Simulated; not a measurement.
# Cs2YCl6Na, PBE: a self-consistent calculation at fixed positions

Program: an electronic-structure code (development build), plane waves with its own PAW datasets. The cell is strained, with displaced atoms. It was generated, and needn't be a real material.

## Input

Lengths are in Å, energies in eV and positions fractional. Keys for the starting density, mixing and convergence are left out.

```yaml
crystal:
  lattice:
    - [0.00166, 5.360355, 5.385469]
    - [5.387186, -0.022103, 5.409232]
    - [5.345402, 5.342334, 0.01968]
  atoms:
    - { symbol: Cs, position: [0.22975, 0.268792, 0.280463] }
    - { symbol: Cs, position: [0.738388, 0.717824, 0.755175] }
    - { symbol: "Y", position: [0.989275, 0.970601, 0.999553] }
    - { symbol: Cl, position: [0.73886, 0.266199, 0.215934] }
    - { symbol: Cl, position: [0.230485, 0.814705, 0.196544] }
    - { symbol: Cl, position: [0.243591, 0.764554, 0.75014] }
    - { symbol: Cl, position: [0.733495, 0.235914, 0.797193] }
    - { symbol: Cl, position: [0.263813, 0.252953, 0.749452] }
    - { symbol: Cl, position: [0.728738, 0.753172, 0.230785] }
    - { symbol: Na, position: [0.513653, 0.499693, 0.528844] }
kpoints:
  mp_grid: { grid: [3, 3, 3], shift: [0.0, 0.5, 0.0] }
magnetization:
  spin_polarized: false
scf:
  occupations: { method: fermi_dirac }
  lower_state_search: "off"
hamiltonian:
  pseudopotentials: { kind: paw }
  xc: pbe
basis:
  ecutwfc: 420
```

## Result

- Free energy: -23174.1645 eV per cell, -2317.4164 eV per atom (its zero depends on the PAW datasets)
- Energy extrapolated to zero smearing: -23174.1645 eV per cell
- Valence electrons: 80
- k-points at the start of the run: 14
- Spin: not polarised

Electrons near each atom are the smooth valence density's integral over a sphere (radii in Å: Cs 1.40, Y 1.40, Cl 1.28, Na 1.40). The spheres may overlap, only waves up to 11 Å⁻¹ are summed, and the values aren't ionic charges.

| Atom | Electrons |
|---|---|
| Cs 1 | 6.68 |
| Cs 2 | 6.68 |
| Y 3 | 9.00 |
| Cl 4 | 6.23 |
| Cl 5 | 6.29 |
| Cl 6 | 6.30 |
| Cl 7 | 6.30 |
| Cl 8 | 6.21 |
| Cl 9 | 6.27 |
| Na 10 | 8.33 |

Long-wave Fourier components of the smooth valence density, as its integral over the cell times exp(-iG·r), in electrons:

| h k l | d, Å | Re | Im |
|---|---|---|---|
| 0 1 0 | 6.237 | 1.27 | 0.84 |
| 1 1 1 | 6.202 | 3.78 | 4.12 |
| 1 0 0 | 6.200 | -0.41 | 1.28 |
| 0 0 1 | 6.172 | 5.52 | 1.87 |
| 1 1 0 | 5.387 | 15.0 | -1.35 |
| 0 1 1 | 5.365 | 15.4 | -0.27 |
| 1 0 1 | 5.362 | 15.4 | 0.00 |
| 1 2 1 | 3.817 | 11.6 | -0.25 |
| 1 -1 0 | 3.807 | 13.6 | -4.36 |
| 0 1 -1 | 3.802 | 14.2 | 4.17 |
| 2 1 1 | 3.799 | 12.4 | 0.22 |
| 1 0 -1 | 3.786 | 12.5 | 4.62 |
| 1 1 2 | 3.779 | 12.6 | -2.48 |
| 1 2 0 | 3.256 | 4.89 | 2.62 |

This state isn't known to be the ground state.
